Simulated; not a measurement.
# Ni2O2, PBE: a self-consistent calculation at fixed positions

Program: an electronic-structure code (development build), plane waves with its own PAW datasets. The cell is a known structure type with other elements put in, at an estimated volume. It was generated, and needn't be a real material.

## Input

Lengths are in Å, energies in eV and positions fractional. Keys for the starting density, mixing and convergence are left out.

```yaml
crystal:
  lattice:
    - [4.13016578, 2.06508289, 2.06508289]
    - [2.06508289, 4.13016578, 2.06508289]
    - [2.06508289, 2.06508289, 4.13016578]
  atoms:
    - { symbol: Ni, position: [0.0, 0.0, 0.0], spin: 2.0 }
    - { symbol: Ni, position: [0.5, 0.5, 0.5], spin: 2.0 }
    - { symbol: O, position: [0.25, 0.25, 0.25] }
    - { symbol: O, position: [0.75, 0.75, 0.75] }
kpoints:
  mp_grid: { grid: [7, 7, 7], shift: [0.0, 0.0, 0.0] }
magnetization:
  spin_polarized: true
scf:
  occupations: { method: fermi_dirac, width: 0.0147 }
hamiltonian:
  pseudopotentials: { kind: paw }
  xc: pbe
basis:
  ecutwfc: 420
```

## Result

- Free energy: -12811.8347 eV per cell, -3202.9587 eV per atom (its zero depends on the PAW datasets)
- Energy extrapolated to zero smearing: -12811.8347 eV per cell
- Valence electrons: 48
- k-points at the start of the run: 172 (the crystal's symmetry wasn't imposed)
- Spin: collinear
- Total spin moment of the cell: about 0.0 μB

Electrons near each atom are the smooth valence density's integral over a sphere (radii in Å: Ni 1.38, O 0.95). The spheres may overlap, only waves up to 11 Å⁻¹ are summed, and the values aren't ionic charges. The spin moments are the program's own, from other spheres that don't overlap.

| Atom | Electrons | Spin moment, μB |
|---|---|---|
| Ni 1 | 17.88 | 1.34 |
| Ni 2 | 17.88 | -1.34 |
| O 3 | 5.69 | 0.00 |
| O 4 | 5.69 | 0.00 |

Long-wave Fourier components of the smooth valence density, as its integral over the cell times exp(-iG·r), in electrons:

| h k l | d, Å | Re | Im |
|---|---|---|---|
| 2 2 2 | 2.385 | 16.5 | 0.00 |
| 0 1 1 | 2.385 | 16.5 | 0.00 |
| 1 0 1 | 2.385 | 16.5 | 0.00 |
| 1 1 0 | 2.385 | 16.5 | 0.00 |
| 1 1 2 | 2.065 | 27.8 | 0.00 |
| 1 2 1 | 2.065 | 27.8 | 0.00 |
| 2 1 1 | 2.065 | 27.8 | 0.00 |
| 0 1 -1 | 1.460 | 18.6 | 0.00 |
| 1 0 -1 | 1.460 | 18.6 | 0.00 |
| 1 -1 0 | 1.460 | 18.6 | 0.00 |
| 2 3 3 | 1.460 | 18.6 | 0.00 |
| 3 2 3 | 1.460 | 18.6 | 0.00 |
| 3 3 2 | 1.460 | 18.6 | 0.00 |
| 3 3 4 | 1.245 | 9.85 | 0.00 |

This state isn't known to be the ground state.
